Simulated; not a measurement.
# Sb3Lu, a composed functional: a self-consistent calculation at fixed positions

Program: an electronic-structure code (development build), plane waves with its own PAW datasets. The cell is a known structure type with other elements put in, at an estimated volume, with no exact symmetry. It was generated, and needn't be a real material.

## Input

Lengths are in Å, energies in eV and positions fractional. Keys for the starting density, mixing and convergence are left out.

```yaml
crystal:
  lattice:
    - [4.36628502, -0.02535388, -0.01201276]
    - [-0.02535388, 4.42483805, 0.02703317]
    - [-0.01201276, 0.02703317, 4.38777773]
  atoms:
    - { symbol: Sb, position: [0.056719, 0.533289, 0.452129] }
    - { symbol: Sb, position: [0.409027, 0.005575, 0.497742] }
    - { symbol: Sb, position: [0.457554, 0.438002, 0.998007] }
    - { symbol: Lu, position: [0.013932, 0.979066, 0.982492] }
kpoints:
  mp_grid: { grid: [4, 4, 4], shift: [0.5, 0.5, 0.0] }
magnetization:
  spin_polarized: false
scf:
  occupations: { method: fermi_dirac }
  lower_state_search: "off"
hamiltonian:
  pseudopotentials: { kind: paw }
  xc: { exchange: r2scan, correlation: pbesol }
basis:
  ecutwfc: 500
```

## Result

- Free energy: -34278.0301 eV per cell, -8569.5075 eV per atom (its zero depends on the PAW datasets)
- Energy extrapolated to zero smearing: -34278.0003 eV per cell
- Valence electrons: 70
- k-points at the start of the run: 32
- Spin: not polarised

Electrons near each atom are the smooth valence density's integral over a sphere (radii in Å: Sb 1.40, Lu 1.40). The spheres may overlap, only waves up to 11 Å⁻¹ are summed, and the values aren't ionic charges.

| Atom | Electrons |
|---|---|
| Sb 1 | 13.49 |
| Sb 2 | 13.52 |
| Sb 3 | 13.43 |
| Lu 4 | 23.18 |

Long-wave Fourier components of the smooth valence density, as its integral over the cell times exp(-iG·r), in electrons:

| h k l | d, Å | Re | Im |
|---|---|---|---|
| 0 1 0 | 4.424 | 10.0 | 0.34 |
| 0 0 1 | 4.388 | 9.50 | -1.14 |
| 1 0 0 | 4.366 | 10.5 | -15.0 |
| 0 1 1 | 3.135 | 8.53 | 1.60 |
| 1 -1 0 | 3.126 | 9.64 | -8.98 |
| 1 0 -1 | 3.103 | 8.78 | 4.60 |
| 0 1 -1 | 3.096 | 7.75 | -7.01 |
| 1 1 0 | 3.090 | 9.05 | 6.45 |
| 1 0 1 | 3.087 | 7.19 | 3.30 |
| 1 -1 -1 | 2.561 | 35.7 | -5.14 |
| 1 1 1 | 2.532 | 35.0 | 9.03 |
| 1 -1 1 | 2.531 | 36.6 | 3.02 |
| 1 1 -1 | 2.521 | 32.8 | 1.52 |
| 0 2 0 | 2.212 | 30.6 | 5.03 |

This state isn't known to be the ground state.
